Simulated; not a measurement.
# K2Cd2Sb2, RPBE: a self-consistent calculation at fixed positions

Program: an electronic-structure code (development build), plane waves with its own PAW datasets. The cell is a known structure type with other elements put in, at an estimated volume. It was generated, and needn't be a real material.

## Input

Lengths are in Å, energies in eV and positions fractional. Keys for the starting density, mixing and convergence are left out.

```yaml
crystal:
  lattice:
    - [4.722849, 0.0, 0.0]
    - [-2.361424, 4.090112, 0.0]
    - [0.0, 0.0, 10.922888]
  atoms:
    - { symbol: K, position: [0.0, 0.0, 0.0] }
    - { symbol: K, position: [0.0, 0.0, 0.5] }
    - { symbol: Cd, position: [0.3333, 0.6667, 0.75] }
    - { symbol: Cd, position: [0.6666, 0.3333, 0.25] }
    - { symbol: Sb, position: [0.3333, 0.6667, 0.25] }
    - { symbol: Sb, position: [0.6666, 0.3333, 0.75] }
kpoints:
  mp_grid: { grid: [5, 5, 2], shift: [0.0, 0.0, 0.0] }
magnetization:
  spin_polarized: false
scf:
  occupations: { method: fermi_dirac }
  lower_state_search: "off"
hamiltonian:
  pseudopotentials: { kind: paw }
  xc: rpbe
basis:
  ecutwfc: 420
```

## Result

- Free energy: -32598.1205 eV per cell, -5433.0201 eV per atom (its zero depends on the PAW datasets)
- Energy extrapolated to zero smearing: -32598.1152 eV per cell
- Valence electrons: 88
- k-points at the start of the run: 18
- Spin: not polarised

Electrons near each atom are the smooth valence density's integral over a sphere (radii in Å: K 1.40, Cd 1.40, Sb 1.40). The spheres may overlap, only waves up to 11 Å⁻¹ are summed, and the values aren't ionic charges.

| Atom | Electrons |
|---|---|
| K 1 | 7.82 |
| K 2 | 7.82 |
| Cd 3 | 18.83 |
| Cd 4 | 18.83 |
| Sb 5 | 13.22 |
| Sb 6 | 13.22 |

Long-wave Fourier components of the smooth valence density, as the integral over the cell of the density times exp(-iG·r), in electrons:

| h k l | d, Å | Re | Im |
|---|---|---|---|
| 0 0 2 | 5.461 | -45.8 | 0.00 |
| 0 1 0 | 4.090 | -14.4 | 0.00 |
| 1 -1 0 | 4.090 | -14.4 | -0.01 |
| 1 0 0 | 4.090 | -14.4 | -0.01 |
| 0 1 1 | 3.830 | -8.18 | 0.00 |
| 0 1 -1 | 3.830 | 8.18 | 0.00 |
| 1 -1 1 | 3.830 | -8.18 | 0.00 |
| 1 -1 -1 | 3.830 | 8.18 | 0.00 |
| 1 0 1 | 3.830 | 8.18 | 0.00 |
| 1 0 -1 | 3.830 | -8.18 | 0.00 |
| 0 1 2 | 3.274 | 34.6 | 0.00 |
| 0 1 -2 | 3.274 | 34.6 | 0.00 |
| 1 -1 2 | 3.274 | 34.6 | 0.01 |
| 1 -1 -2 | 3.274 | 34.6 | 0.01 |

This state isn't known to be the ground state.
